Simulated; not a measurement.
# SnPtFe, PBE: a self-consistent calculation at fixed positions

Program: an electronic-structure code (development build), plane waves with its own PAW datasets. The cell is a known structure type with other elements put in, then strained and with its atoms displaced. It was generated, and needn't be a real material.

## Input

Lengths are in Å, energies in eV and positions fractional. Keys for the starting density, mixing and convergence are left out.

```yaml
crystal:
  lattice:
    - [0.058156, 3.146065, 3.078711]
    - [3.121259, 0.028423, 3.108444]
    - [3.112316, 3.166854, 0.037366]
  atoms:
    - { symbol: Sn, position: [0.030887, 0.992506, 0.028477] }
    - { symbol: Pt, position: [0.492376, 0.516179, 0.505991] }
    - { symbol: Fe, position: [0.228992, 0.206687, 0.290416] }
kpoints:
  mp_grid: { grid: [5, 5, 5], shift: [0.0, 0.5, 0.5] }
magnetization:
  spin_polarized: false
scf:
  occupations: { method: fermi_dirac }
  lower_state_search: "off"
hamiltonian:
  pseudopotentials: { kind: paw }
  xc: pbe
basis:
  ecutwfc: 420
```

## Result

- Free energy: -23026.9555 eV per cell, -7675.6518 eV per atom (its zero depends on the PAW datasets)
- Energy extrapolated to zero smearing: -23026.8649 eV per cell
- Valence electrons: 48
- k-points at the start of the run: 63
- Spin: not polarised

Electrons near each atom are the smooth valence density's integral over a sphere (radii in Å: Sn 1.40, Pt 1.40, Fe 1.40). The spheres may overlap, only waves up to 11 Å⁻¹ are summed, and the values aren't ionic charges.

| Atom | Electrons |
|---|---|
| Sn 1 | 12.26 |
| Pt 2 | 16.85 |
| Fe 3 | 15.74 |

Long-wave Fourier components of the smooth valence density, as its integral over the cell times exp(-iG·r), in electrons:

| h k l | d, Å | Re | Im |
|---|---|---|---|
| 1 1 1 | 3.629 | -5.58 | 10.6 |
| 0 1 0 | 3.585 | 0.25 | -10.3 |
| 0 0 1 | 3.570 | -6.46 | -13.3 |
| 1 0 0 | 3.539 | -1.66 | -14.7 |
| 1 0 1 | 3.142 | 7.47 | -1.51 |
| 0 1 1 | 3.087 | 7.61 | -2.87 |
| 1 1 0 | 3.074 | 8.59 | -6.43 |
| 1 1 2 | 2.220 | 21.7 | -4.77 |
| 1 2 1 | 2.202 | 21.3 | 0.72 |
| 2 1 1 | 2.200 | 21.3 | -0.69 |
| 0 1 -1 | 2.195 | 21.0 | 5.44 |
| 1 -1 0 | 2.185 | 22.1 | -1.58 |
| 1 0 -1 | 2.155 | 21.3 | 3.91 |
| 2 1 2 | 1.901 | -1.82 | -10.6 |

This state isn't known to be the ground state.
